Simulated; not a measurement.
# H6Co2In2, a composed functional: a self-consistent calculation at fixed positions

Program: an electronic-structure code (development build), plane waves with its own PAW datasets. The cell is a known structure type with other elements put in, at an estimated volume. It was generated, and needn't be a real material.

## Input

Lengths are in Å, energies in eV and positions fractional. Keys for the starting density, mixing and convergence are left out.

```yaml
crystal:
  lattice:
    - [2.600393, 4.50401, 0.0]
    - [-2.600393, 4.50401, 0.0]
    - [0.0, 0.0, 4.378058]
  atoms:
    - { symbol: H, position: [0.2964, 0.8518, 0.5] }
    - { symbol: H, position: [0.8518, 0.8518, 0.5] }
    - { symbol: H, position: [0.8518, 0.2964, 0.5] }
    - { symbol: Co, position: [0.0, 0.0, 0.25594] }
    - { symbol: Co, position: [0.0, 0.0, 0.74406] }
    - { symbol: In, position: [0.3333, 0.3334, 0.5] }
    - { symbol: In, position: [0.6667, 0.6666, 0.0] }
    - { symbol: H, position: [0.7036, 0.1482, 0.0] }
    - { symbol: H, position: [0.1482, 0.1482, 0.0] }
    - { symbol: H, position: [0.1482, 0.7036, 0.0] }
kpoints:
  mp_grid: { grid: [2, 2, 3], shift: [0, 0, 0] }
magnetization:
  spin_polarized: false
scf:
  occupations: { method: fermi_dirac }
hamiltonian:
  pseudopotentials: { kind: paw }
  xc:
    exchange: hjs_pbesol
    correlation: pbesol
    exx: { coeff: 0.258, omega: 0.24 }
basis:
  ecutwfc: 420
```

## Result

The hybrid ran on the mesh above. Its free energy and density were then corrected to a 4×4×4 mesh, by adding the change that a PBEsol run showed between the two meshes.

- Free energy: -21392.0684 eV per cell, -2139.2068 eV per atom (its zero depends on the PAW datasets)
- Valence electrons: 66
- k-points at the start of the run: 6
- Spin: not polarised

Electrons near each atom are the smooth valence density's integral over a sphere (radii in Å: H 0.66, Co 1.39, In 1.40). The spheres may overlap, only waves up to 11 Å⁻¹ are summed, and the values aren't ionic charges.

| Atom | Electrons |
|---|---|
| H 1 | 0.65 |
| H 2 | 0.65 |
| H 3 | 0.64 |
| Co 4 | 17.44 |
| Co 5 | 17.44 |
| In 6 | 11.27 |
| In 7 | 11.27 |
| H 8 | 0.64 |
| H 9 | 0.64 |
| H 10 | 0.63 |

Long-wave Fourier components of the smooth valence density, as its integral over the cell times exp(-iG·r), in electrons:

| h k l | d, Å | Re | Im |
|---|---|---|---|
| 0 1 0 | 4.504 | 21.1 | 0.01 |
| 1 0 0 | 4.504 | 21.2 | 0.01 |
| 1 1 0 | 4.504 | 21.2 | -0.01 |
| 0 0 1 | 4.378 | -1.10 | 0.00 |
| 0 1 1 | 3.139 | -0.97 | 12.7 |
| 0 1 -1 | 3.139 | -0.97 | 12.7 |
| 1 0 1 | 3.139 | -0.97 | 12.7 |
| 1 0 -1 | 3.139 | -0.97 | 12.7 |
| 1 1 1 | 3.139 | -0.97 | -12.7 |
| 1 1 -1 | 3.139 | -0.97 | -12.7 |
| 1 2 0 | 2.600 | 35.3 | 0.00 |
| 1 -1 0 | 2.600 | 35.3 | 0.00 |
| 2 1 0 | 2.600 | 35.5 | 0.00 |
| 0 2 0 | 2.252 | 13.9 | 0.00 |

A later search on this cell and these settings reached a state 29 meV per atom lower, so the state above isn't the ground state.
